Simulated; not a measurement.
# Pt3Eu, PBE: a self-consistent calculation at fixed positions

Program: an electronic-structure code (development build), plane waves with its own PAW datasets. The cell is a known structure type with other elements put in, then strained and with its atoms displaced. It was generated, and needn't be a real material.

## Input

Lengths are in Å, energies in eV and positions fractional. Keys for the starting density, mixing and convergence are left out.

```yaml
crystal:
  lattice:
    - [4.456164, -0.05632, -0.161458]
    - [-0.05632, 4.383568, 0.014754]
    - [-0.161458, 0.014754, 4.463957]
  atoms:
    - { symbol: Pt, position: [0.02596, 0.473738, 0.492385] }
    - { symbol: Pt, position: [0.503913, 0.012007, 0.514735] }
    - { symbol: Pt, position: [0.508639, 0.471724, 0.007507] }
    - { symbol: Eu, position: [0.981297, 0.031624, 0.00632] }
kpoints:
  mp_grid: { grid: [4, 4, 4], shift: [0.5, 0.0, 0.5] }
magnetization:
  spin_polarized: true
scf:
  occupations: { method: gaussian, width: 0.0374 }
hamiltonian:
  pseudopotentials: { kind: paw }
  xc: pbe
basis:
  ecutwfc: 420
```

## Result

- Free energy: -46336.8680 eV per cell, -11584.2170 eV per atom (its zero depends on the PAW datasets)
- Energy extrapolated to zero smearing: -46336.8639 eV per cell
- Valence electrons: 71
- k-points at the start of the run: 32
- Spin: collinear
- Total spin moment of the cell: about 5.8 μB

Electrons near each atom are the smooth valence density's integral over a sphere (radii in Å: Pt 1.40, Eu 1.40). The spheres may overlap, only waves up to 11 Å⁻¹ are summed, and the values aren't ionic charges. The spin moments are the program's own, from other spheres that don't overlap.

| Atom | Electrons | Spin moment, μB |
|---|---|---|
| Pt 1 | 16.73 | -0.24 |
| Pt 2 | 16.70 | -0.30 |
| Pt 3 | 16.73 | -0.23 |
| Eu 4 | 14.80 | 6.41 |

Long-wave Fourier components of the smooth valence density, as its integral over the cell times exp(-iG·r), in electrons:

| h k l | d, Å | Re | Im |
|---|---|---|---|
| 0 0 1 | 4.455 | -1.46 | -0.54 |
| 1 0 0 | 4.446 | -1.76 | 0.32 |
| 0 1 0 | 4.383 | -1.39 | -8.38 |
| 1 0 -1 | 3.267 | -1.23 | 4.96 |
| 1 -1 0 | 3.161 | -1.47 | 3.63 |
| 0 1 1 | 3.132 | -1.56 | 0.42 |
| 0 1 -1 | 3.116 | -1.18 | -2.99 |
| 1 1 0 | 3.083 | -1.31 | 1.64 |
| 1 0 1 | 3.039 | -1.25 | 1.84 |
| 1 -1 -1 | 2.648 | 35.6 | -0.93 |
| 1 1 -1 | 2.592 | 36.0 | 0.75 |
| 1 -1 1 | 2.514 | 33.8 | -3.14 |
| 1 1 1 | 2.482 | 34.1 | -1.51 |
| 0 0 2 | 2.228 | 29.5 | -1.94 |

This state isn't known to be the ground state.
